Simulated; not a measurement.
# BeTe5La4, a composed functional: a self-consistent calculation at fixed positions

Program: an electronic-structure code (development build), plane waves with its own PAW datasets. The cell is a stack of two films. It was generated, and needn't be a real material.

## Input

Lengths are in Å, energies in eV and positions fractional. Keys for the starting density, mixing and convergence are left out.

```yaml
crystal:
  lattice:
    - [4.091452, 0.050729, 0.007979]
    - [2.001793, -3.644856, 0.045037]
    - [0.039377, -0.233923, 20.210396]
  atoms:
    - { symbol: Be, position: [0.497842, 0.075532, 0.050304] }
    - { symbol: Te, position: [0.834746, 0.420334, 0.082504] }
    - { symbol: Te, position: [0.206253, 0.004214, 0.311276] }
    - { symbol: Te, position: [0.535432, 0.341558, 0.5171] }
    - { symbol: Te, position: [0.852168, 0.668152, 0.723408] }
    - { symbol: Te, position: [0.201136, 0.012528, 0.930864] }
    - { symbol: La, position: [0.530965, 0.345768, 0.210664] }
    - { symbol: La, position: [0.894896, 0.664483, 0.415684] }
    - { symbol: La, position: [0.206915, 0.998671, 0.618216] }
    - { symbol: La, position: [0.542947, 0.317548, 0.824683] }
kpoints:
  mp_grid: { grid: [5, 5, 1], shift: [0.5, 0.5, 0.5] }
magnetization:
  spin_polarized: false
scf:
  occupations: { method: fermi_dirac }
  lower_state_search: "off"
hamiltonian:
  pseudopotentials: { kind: paw }
  xc: { exchange: { b88: 0.16, rpbe: 0.84 }, correlation: pbe }
basis:
  ecutwfc: 420
```

## Result

- Free energy: -60106.6738 eV per cell, -6010.6674 eV per atom (its zero depends on the PAW datasets)
- Energy extrapolated to zero smearing: -60106.5924 eV per cell
- Valence electrons: 126
- k-points at the start of the run: 13
- Spin: not polarised

Electrons near each atom are the smooth valence density's integral over a sphere (radii in Å: Be 1.31, Te 1.40, La 1.40). The spheres may overlap, only waves up to 11 Å⁻¹ are summed, and the values aren't ionic charges.

| Atom | Electrons |
|---|---|
| Be 1 | 1.62 |
| Te 2 | 14.26 |
| Te 3 | 14.29 |
| Te 4 | 14.32 |
| Te 5 | 14.30 |
| Te 6 | 14.17 |
| La 7 | 8.28 |
| La 8 | 8.27 |
| La 9 | 8.27 |
| La 10 | 8.24 |

Long-wave Fourier components of the smooth valence density, as its integral over the cell times exp(-iG·r), in electrons:

| h k l | d, Å | Re | Im |
|---|---|---|---|
| 0 0 1 | 20.206 | -4.04 | 1.86 |
| 0 0 2 | 10.103 | -0.32 | 1.98 |
| 0 0 3 | 6.736 | 2.28 | -0.56 |
| 0 0 4 | 5.052 | 5.21 | -5.75 |
| 0 0 5 | 4.041 | -26.1 | 8.34 |
| 0 1 0 | 3.669 | -1.03 | -11.1 |
| 0 1 1 | 3.624 | -7.05 | -6.23 |
| 1 0 0 | 3.611 | 2.25 | 0.23 |
| 0 1 -1 | 3.595 | 10.3 | -4.05 |
| 1 0 -1 | 3.559 | 12.0 | -0.10 |
| 1 0 1 | 3.550 | 2.54 | 1.38 |
| 1 1 0 | 3.536 | 4.66 | -18.0 |
| 1 1 1 | 3.492 | -8.52 | -25.5 |
| 1 1 -1 | 3.475 | 8.13 | -9.54 |

This state isn't known to be the ground state.
